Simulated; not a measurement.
# Cd4In4Li8S16, RPBE: a self-consistent calculation at fixed positions

Program: an electronic-structure code (development build), plane waves with its own PAW datasets. The cell is a slab in vacuum. It was generated, and needn't be a real material.

## Input

Lengths are in Å, energies in eV and positions fractional. Keys for the starting density, mixing and convergence are left out.

```yaml
crystal:
  lattice:
    - [6.470048, 0.0, 0.0]
    - [-0.076769, -6.960575, 0.0]
    - [0.0, 0.0, 31.16347393]
  atoms:
    - { symbol: Cd, position: [0.367521, 0.840535, 0.47113768] }
    - { symbol: Cd, position: [0.341402, 0.841218, 0.72724479] }
    - { symbol: Cd, position: [0.872827, 0.161917, 0.34237945] }
    - { symbol: Cd, position: [0.876929, 0.140281, 0.59721529] }
    - { symbol: In, position: [0.381838, 0.833847, 0.34296295] }
    - { symbol: In, position: [0.35684, 0.834598, 0.59836034] }
    - { symbol: In, position: [0.87831, 0.177025, 0.47202849] }
    - { symbol: In, position: [0.852301, 0.184666, 0.72575677] }
    - { symbol: Li, position: [0.874975, 0.682107, 0.40886302] }
    - { symbol: Li, position: [0.875577, 0.680946, 0.66331839] }
    - { symbol: Li, position: [0.36941, 0.323202, 0.40434956] }
    - { symbol: Li, position: [0.368987, 0.342486, 0.65840526] }
    - { symbol: Li, position: [0.879073, 0.672701, 0.27275521] }
    - { symbol: Li, position: [0.865308, 0.681172, 0.52993055] }
    - { symbol: Li, position: [0.363619, 0.325225, 0.27597728] }
    - { symbol: Li, position: [0.375207, 0.341684, 0.53115243] }
    - { symbol: S, position: [0.774785, 0.856953, 0.47011518] }
    - { symbol: S, position: [0.742558, 0.866154, 0.72674634] }
    - { symbol: S, position: [0.275152, 0.125259, 0.34322909] }
    - { symbol: S, position: [0.271874, 0.136954, 0.59741009] }
    - { symbol: S, position: [0.250999, 0.672044, 0.40220762] }
    - { symbol: S, position: [0.258286, 0.682548, 0.65562585] }
    - { symbol: S, position: [0.749994, 0.319577, 0.41153542] }
    - { symbol: S, position: [0.742483, 0.345922, 0.66238551] }
    - { symbol: S, position: [0.243068, 0.671036, 0.28255677] }
    - { symbol: S, position: [0.245166, 0.676893, 0.54050309] }
    - { symbol: S, position: [0.756558, 0.33962, 0.27454596] }
    - { symbol: S, position: [0.74934, 0.320766, 0.52935528] }
    - { symbol: S, position: [0.719324, 0.820376, 0.34161486] }
    - { symbol: S, position: [0.718926, 0.81259, 0.59475781] }
    - { symbol: S, position: [0.239614, 0.201159, 0.46696628] }
    - { symbol: S, position: [0.194513, 0.206188, 0.72668689] }
kpoints:
  mp_grid: { grid: [3, 3, 1], shift: [0.5, 0.0, 0.0] }
magnetization:
  spin_polarized: false
scf:
  occupations: { method: fermi_dirac, width: 0.0699 }
  lower_state_search: "off"
hamiltonian:
  pseudopotentials: { kind: paw }
  xc: rpbe
efield:
  axis: 3
  dipole_correction: true
  amplitude: 0.095
basis:
  ecutwfc: 420
```

## Result

- Free energy: -71624.0819 eV per cell, -2238.2526 eV per atom (its zero depends on the PAW datasets)
- Energy extrapolated to zero smearing: -71623.8702 eV per cell
- Valence electrons: 252
- k-points at the start of the run: 5
- Spin: not polarised

Electrons near each atom are the smooth valence density's integral over a sphere (radii in Å: Cd 1.40, In 1.40, Li 1.40, S 1.32). The spheres may overlap, only waves up to 11 Å⁻¹ are summed, and the values aren't ionic charges.

| Atom | Electrons |
|---|---|
| Cd 1 | 18.66 |
| Cd 2 | 18.56 |
| Cd 3 | 18.69 |
| Cd 4 | 18.70 |
| In 5 | 12.14 |
| In 6 | 12.21 |
| In 7 | 11.99 |
| In 8 | 11.73 |
| Li 9 | 2.77 |
| Li 10 | 2.71 |
| Li 11 | 2.88 |
| Li 12 | 2.75 |
| Li 13 | 2.63 |
| Li 14 | 2.85 |
| Li 15 | 2.49 |
| Li 16 | 2.78 |
| S 17 | 5.42 |
| S 18 | 5.33 |
| S 19 | 5.52 |
| S 20 | 5.51 |
| S 21 | 5.39 |
| S 22 | 5.54 |
| S 23 | 5.39 |
| S 24 | 5.35 |
| S 25 | 5.27 |
| S 26 | 5.47 |
| S 27 | 5.13 |
| S 28 | 5.45 |
| S 29 | 5.47 |
| S 30 | 5.40 |
| S 31 | 5.39 |
| S 32 | 5.38 |

Long-wave Fourier components of the smooth valence density, as its integral over the cell times exp(-iG·r), in electrons:

| h k l | d, Å | Re | Im |
|---|---|---|---|
| 0 0 1 | 31.163 | -157 | 15.6 |
| 0 0 2 | 15.582 | -4.52 | 1.11 |
| 0 0 3 | 10.388 | 49.6 | -16.8 |
| 0 0 4 | 7.791 | 6.40 | -4.27 |
| 0 1 0 | 6.961 | 53.9 | 0.82 |
| 0 1 1 | 6.793 | -39.9 | 14.5 |
| 0 1 -1 | 6.793 | -28.9 | -14.2 |
| 1 0 0 | 6.470 | 2.52 | -2.60 |
| 0 1 2 | 6.355 | 1.86 | 0.88 |
| 0 1 -2 | 6.355 | -0.71 | 0.06 |
| 1 0 1 | 6.335 | 5.24 | -1.14 |
| 1 0 -1 | 6.335 | -8.62 | 2.13 |
| 0 0 5 | 6.233 | -28.6 | 24.9 |
| 1 0 2 | 5.975 | -1.67 | -1.49 |

This state isn't known to be the ground state.
